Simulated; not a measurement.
# S4Sb2Cd2Br2, r2SCAN: a self-consistent calculation at fixed positions

Program: an electronic-structure code (development build), plane waves with its own PAW datasets. The cell is a crystal's, with a point defect. It was generated, and needn't be a real material.

## Input

Lengths are in Å, energies in eV and positions fractional. Keys for the starting density, mixing and convergence are left out.

```yaml
crystal:
  lattice:
    - [0.014682, 3.782277, 0.035732]
    - [6.251811, -1.866978, 0.012851]
    - [0.135214, -0.087101, -9.420182]
  atoms:
    - { symbol: S, position: [0.313764, 0.609316, 0.32341] }
    - { symbol: Sb, position: [0.705928, 0.44031, 0.68284] }
    - { symbol: Cd, position: [0.019316, 0.002139, 0.015998] }
    - { symbol: Cd, position: [0.020159, 0.959026, 0.511791] }
    - { symbol: Br, position: [0.369298, 0.714419, 0.913432] }
    - { symbol: Br, position: [0.659871, 0.290621, 0.060643] }
    - { symbol: Sb, position: [0.407242, 0.761366, 0.518443] }
    - { symbol: S, position: [0.621675, 0.360817, 0.416371] }
    - { symbol: S, position: [0.948306, 0.817952, 0.199217] }
    - { symbol: S, position: [0.163985, 0.153412, 0.76912] }
kpoints:
  mp_grid: { grid: [5, 3, 2], shift: [0.0, 0.0, 0.0] }
magnetization:
  spin_polarized: false
scf:
  occupations: { method: fermi_dirac }
  lower_state_search: "off"
hamiltonian:
  pseudopotentials: { kind: paw }
  xc: r2scan
basis:
  ecutwfc: 500
```

## Result

- Free energy: -38738.8128 eV per cell, -3873.8813 eV per atom (its zero depends on the PAW datasets)
- Energy extrapolated to zero smearing: -38738.7722 eV per cell
- Valence electrons: 108
- k-points at the start of the run: 16
- Spin: not polarised

Electrons near each atom are the smooth valence density's integral over a sphere (radii in Å: S 1.32, Sb 1.40, Cd 1.40, Br 1.40). The spheres may overlap, only waves up to 11 Å⁻¹ are summed, and the values aren't ionic charges.

| Atom | Electrons |
|---|---|
| S 1 | 5.49 |
| Sb 2 | 12.93 |
| Cd 3 | 19.10 |
| Cd 4 | 19.29 |
| Br 5 | 6.12 |
| Br 6 | 6.15 |
| Sb 7 | 14.06 |
| S 8 | 5.23 |
| S 9 | 5.51 |
| S 10 | 5.32 |

Long-wave Fourier components of the smooth valence density, as the integral over the cell of the density times exp(-iG·r), in electrons:

| h k l | d, Å | Re | Im |
|---|---|---|---|
| 0 0 1 | 9.419 | -12.9 | 7.34 |
| 0 1 0 | 6.259 | 19.4 | 12.3 |
| 0 1 1 | 5.236 | 13.0 | -18.1 |
| 0 1 -1 | 5.190 | 0.83 | -7.14 |
| 0 0 2 | 4.710 | 34.3 | -10.7 |
| 0 1 2 | 3.781 | 29.9 | 10.2 |
| 0 1 -2 | 3.746 | 35.3 | 15.7 |
| 1 0 0 | 3.628 | 15.0 | -1.72 |
| 1 -1 0 | 3.612 | 21.2 | -11.7 |
| 1 0 -1 | 3.403 | 12.1 | 4.89 |
| 1 -1 -1 | 3.396 | 0.21 | 1.10 |
| 1 0 1 | 3.369 | 5.71 | -1.78 |
| 1 -1 1 | 3.350 | 9.53 | 0.66 |
| 0 0 3 | 3.140 | 0.21 | -3.67 |

This state isn't known to be the ground state.
